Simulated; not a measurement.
# Sb8Th6, r2SCAN: a self-consistent calculation at fixed positions

Program: an electronic-structure code (development build), plane waves with its own PAW datasets. The cell matches entry 1539045 of the Crystallography Open Database, at 0.988 times its volume per atom.

## Input

Lengths are in Å, energies in eV and positions fractional. Keys for the starting density, mixing and convergence are left out.

```yaml
crystal:
  lattice:
    - [-4.673009, 4.673009, 4.673009]
    - [4.673009, -4.673009, 4.673009]
    - [4.673009, 4.673009, -4.673009]
  atoms:
    - { symbol: Sb, position: [0.166, 0.166, 0.166] }
    - { symbol: Sb, position: [0.834, 0.5, 0.0] }
    - { symbol: Sb, position: [0.5, 0.0, 0.334] }
    - { symbol: Sb, position: [0.0, 0.834, 0.5] }
    - { symbol: Sb, position: [0.334, 0.5, 0.0] }
    - { symbol: Sb, position: [0.666, 0.666, 0.666] }
    - { symbol: Sb, position: [0.0, 0.334, 0.5] }
    - { symbol: Sb, position: [0.5, 0.0, 0.834] }
    - { symbol: Th, position: [0.25, 0.625, 0.375] }
    - { symbol: Th, position: [0.375, 0.25, 0.625] }
    - { symbol: Th, position: [0.75, 0.875, 0.125] }
    - { symbol: Th, position: [0.125, 0.75, 0.875] }
    - { symbol: Th, position: [0.625, 0.375, 0.25] }
    - { symbol: Th, position: [0.875, 0.125, 0.75] }
kpoints:
  mp_grid: { grid: [3, 3, 3], shift: [0.5, 0.5, 0.5] }
magnetization:
  spin_polarized: false
scf:
  occupations: { method: fermi_dirac }
  lower_state_search: "off"
hamiltonian:
  pseudopotentials: { kind: paw }
  xc: r2scan
basis:
  ecutwfc: 500
```

## Result

- Free energy: -131475.6805 eV per cell, -9391.1200 eV per atom (its zero depends on the PAW datasets)
- Energy extrapolated to zero smearing: -131475.6629 eV per cell
- Valence electrons: 192
- k-points at the start of the run: 4
- Spin: not polarised

Electrons near each atom are the smooth valence density's integral over a sphere (radii in Å: Sb 1.40, Th 1.40). The spheres may overlap, only waves up to 11 Å⁻¹ are summed, and the values aren't ionic charges.

| Atom | Electrons |
|---|---|
| Sb 1 | 13.34 |
| Sb 2 | 13.34 |
| Sb 3 | 13.34 |
| Sb 4 | 13.34 |
| Sb 5 | 13.34 |
| Sb 6 | 13.34 |
| Sb 7 | 13.34 |
| Sb 8 | 13.34 |
| Th 9 | 8.50 |
| Th 10 | 8.50 |
| Th 11 | 8.50 |
| Th 12 | 8.50 |
| Th 13 | 8.50 |
| Th 14 | 8.50 |

Long-wave Fourier components of the smooth valence density, as its integral over the cell times exp(-iG·r), in electrons:

| h k l | d, Å | Re | Im |
|---|---|---|---|
| 0 1 1 | 3.816 | -20.5 | -2.63 |
| 0 1 -2 | 3.816 | -20.5 | -2.63 |
| 0 2 -1 | 3.816 | 20.5 | -2.63 |
| 1 0 1 | 3.816 | -20.5 | -2.63 |
| 1 0 -2 | 3.816 | 20.5 | 2.63 |
| 1 1 0 | 3.816 | -20.5 | -2.63 |
| 1 1 -2 | 3.816 | 20.5 | 2.63 |
| 1 -2 0 | 3.816 | -20.5 | -2.63 |
| 1 -2 1 | 3.816 | 20.5 | 2.63 |
| 2 0 -1 | 3.816 | -20.5 | 2.63 |
| 2 -1 0 | 3.816 | 20.5 | -2.63 |
| 2 -1 -1 | 3.816 | 20.5 | -2.63 |
| 0 0 2 | 3.304 | 10.6 | 0.00 |
| 0 2 0 | 3.304 | 10.6 | 0.00 |

This state isn't known to be the ground state.
